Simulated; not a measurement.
# NdNiSn, a composed functional: a self-consistent calculation at fixed positions

Program: an electronic-structure code (development build), plane waves with its own PAW datasets. The cell is a known structure type with other elements put in, at an estimated volume. It was generated, and needn't be a real material.

## Input

Lengths are in Å, energies in eV and positions fractional. Keys for the starting density, mixing and convergence are left out.

```yaml
crystal:
  lattice:
    - [0.0, 3.209593, 3.209593]
    - [3.209593, 0.0, 3.209593]
    - [3.209593, 3.209593, 0.0]
  atoms:
    - { symbol: Nd, position: [0.0, 0.0, 0.0] }
    - { symbol: Ni, position: [0.5, 0.5, 0.5] }
    - { symbol: Sn, position: [0.25, 0.25, 0.25] }
kpoints:
  mp_grid: { grid: [5, 5, 5], shift: [0.0, 0.0, 0.0] }
magnetization:
  spin_polarized: false
scf:
  occupations: { method: fermi_dirac }
  lower_state_search: "off"
hamiltonian:
  pseudopotentials: { kind: paw }
  xc: { exchange: rpw86, correlation: lda }
basis:
  ecutwfc: 420
```

## Result

- Free energy: -19485.0769 eV per cell, -6495.0256 eV per atom (its zero depends on the PAW datasets)
- Energy extrapolated to zero smearing: -19484.8491 eV per cell
- Valence electrons: 46
- k-points at the start of the run: 10
- Spin: not polarised

Electrons near each atom are the smooth valence density's integral over a sphere (radii in Å: Nd 1.40, Ni 1.38, Sn 1.40). The spheres may overlap, only waves up to 11 Å⁻¹ are summed, and the values aren't ionic charges.

| Atom | Electrons |
|---|---|
| Nd 1 | 11.81 |
| Ni 2 | 17.48 |
| Sn 3 | 12.74 |

Long-wave Fourier components of the smooth valence density, as the integral over the cell of the density times exp(-iG·r), in electrons:

| h k l | d, Å | Re | Im |
|---|---|---|---|
| 0 0 1 | 3.706 | -6.69 | -9.67 |
| 0 1 0 | 3.706 | -6.69 | -9.67 |
| 1 0 0 | 3.706 | -6.69 | -9.67 |
| 1 1 1 | 3.706 | -6.69 | 9.67 |
| 0 1 1 | 3.210 | 12.5 | 0.00 |
| 1 0 1 | 3.210 | 12.5 | 0.00 |
| 1 1 0 | 3.210 | 12.5 | 0.00 |
| 0 1 -1 | 2.269 | 21.9 | 0.00 |
| 1 0 -1 | 2.269 | 21.9 | 0.00 |
| 1 1 2 | 2.269 | 21.9 | 0.00 |
| 1 2 1 | 2.269 | 21.9 | 0.00 |
| 1 -1 0 | 2.269 | 21.9 | 0.00 |
| 2 1 1 | 2.269 | 21.9 | 0.00 |
| 0 1 2 | 1.935 | -7.27 | 4.90 |

This state isn't known to be the ground state. Spin polarisation was switched off, and a magnetic state may lie much lower.
